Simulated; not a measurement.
# Ge2Cu4Se8Cd2, PBE: a self-consistent calculation at fixed positions

Program: an electronic-structure code (development build), plane waves with its own PAW datasets. The cell is a slab in vacuum. It was generated, and needn't be a real material.

## Input

Lengths are in Å, energies in eV and positions fractional. Keys for the starting density, mixing and convergence are left out.

```yaml
crystal:
  lattice:
    - [5.582048, 0.0, 0.0]
    - [0.219482, -5.888072, 0.0]
    - [0.0, 0.0, 26.54184239]
  atoms:
    - { symbol: Ge, position: [0.814463, 0.839755, 0.42263121] }
    - { symbol: Ge, position: [0.33101, 0.371107, 0.6164864] }
    - { symbol: Cu, position: [0.820883, 0.311349, 0.32133037] }
    - { symbol: Cu, position: [0.319087, 0.859239, 0.53747164] }
    - { symbol: Cu, position: [0.311665, 0.804285, 0.32024906] }
    - { symbol: Cu, position: [0.835299, 0.37533, 0.53734743] }
    - { symbol: Se, position: [0.595345, 0.660908, 0.36362865] }
    - { symbol: Se, position: [0.102206, 0.118227, 0.56778257] }
    - { symbol: Se, position: [0.579486, 0.070546, 0.48225557] }
    - { symbol: Se, position: [0.086658, 0.598426, 0.67975094] }
    - { symbol: Se, position: [0.029426, 0.040248, 0.36567925] }
    - { symbol: Se, position: [0.594819, 0.591454, 0.56749986] }
    - { symbol: Se, position: [0.003509, 0.623896, 0.47157889] }
    - { symbol: Se, position: [0.521681, 0.107908, 0.67821928] }
    - { symbol: Cd, position: [0.285589, 0.374944, 0.42145617] }
    - { symbol: Cd, position: [0.845339, 0.887349, 0.61704877] }
kpoints:
  mp_grid: { grid: [3, 3, 1], shift: [0.0, 0.0, 0.0] }
magnetization:
  spin_polarized: false
scf:
  occupations: { method: fermi_dirac, width: 0.0384 }
  lower_state_search: "off"
hamiltonian:
  pseudopotentials: { kind: paw }
  xc: pbe
efield:
  axis: 3
  dipole_correction: true
  amplitude: 0.173
basis:
  ecutwfc: 420
```

## Result

- Free energy: -95349.4316 eV per cell, -5959.3395 eV per atom (its zero depends on the PAW datasets)
- Energy extrapolated to zero smearing: -95349.4185 eV per cell
- Valence electrons: 272
- k-points at the start of the run: 5
- Spin: not polarised

Electrons near each atom are the smooth valence density's integral over a sphere (radii in Å: Ge 1.40, Cu 1.40, Se 1.40, Cd 1.40). The spheres may overlap, only waves up to 11 Å⁻¹ are summed, and the values aren't ionic charges.

| Atom | Electrons |
|---|---|
| Ge 1 | 13.60 |
| Ge 2 | 12.97 |
| Cu 3 | 18.25 |
| Cu 4 | 18.92 |
| Cu 5 | 18.57 |
| Cu 6 | 19.15 |
| Se 7 | 15.35 |
| Se 8 | 15.59 |
| Se 9 | 15.01 |
| Se 10 | 14.82 |
| Se 11 | 15.23 |
| Se 12 | 15.62 |
| Se 13 | 15.38 |
| Se 14 | 14.85 |
| Cd 15 | 18.66 |
| Cd 16 | 18.83 |

Long-wave Fourier components of the smooth valence density, as its integral over the cell times exp(-iG·r), in electrons:

| h k l | d, Å | Re | Im |
|---|---|---|---|
| 0 0 1 | 26.542 | -203 | -5.30 |
| 0 0 2 | 13.271 | 58.4 | -1.20 |
| 0 0 3 | 8.847 | 42.1 | 18.6 |
| 0 0 4 | 6.636 | -42.3 | -33.4 |
| 0 1 0 | 5.888 | 4.01 | 11.7 |
| 0 1 1 | 5.748 | 3.74 | -7.29 |
| 0 1 -1 | 5.748 | -8.59 | -9.59 |
| 1 0 0 | 5.578 | 8.89 | 2.64 |
| 1 0 1 | 5.459 | -3.17 | -6.65 |
| 1 0 -1 | 5.459 | -11.7 | -1.23 |
| 0 1 2 | 5.382 | -9.05 | -1.92 |
| 0 1 -2 | 5.382 | 6.18 | 4.08 |
| 0 0 5 | 5.308 | -8.32 | 32.6 |
| 1 0 2 | 5.142 | 0.93 | 8.58 |

This state isn't known to be the ground state.
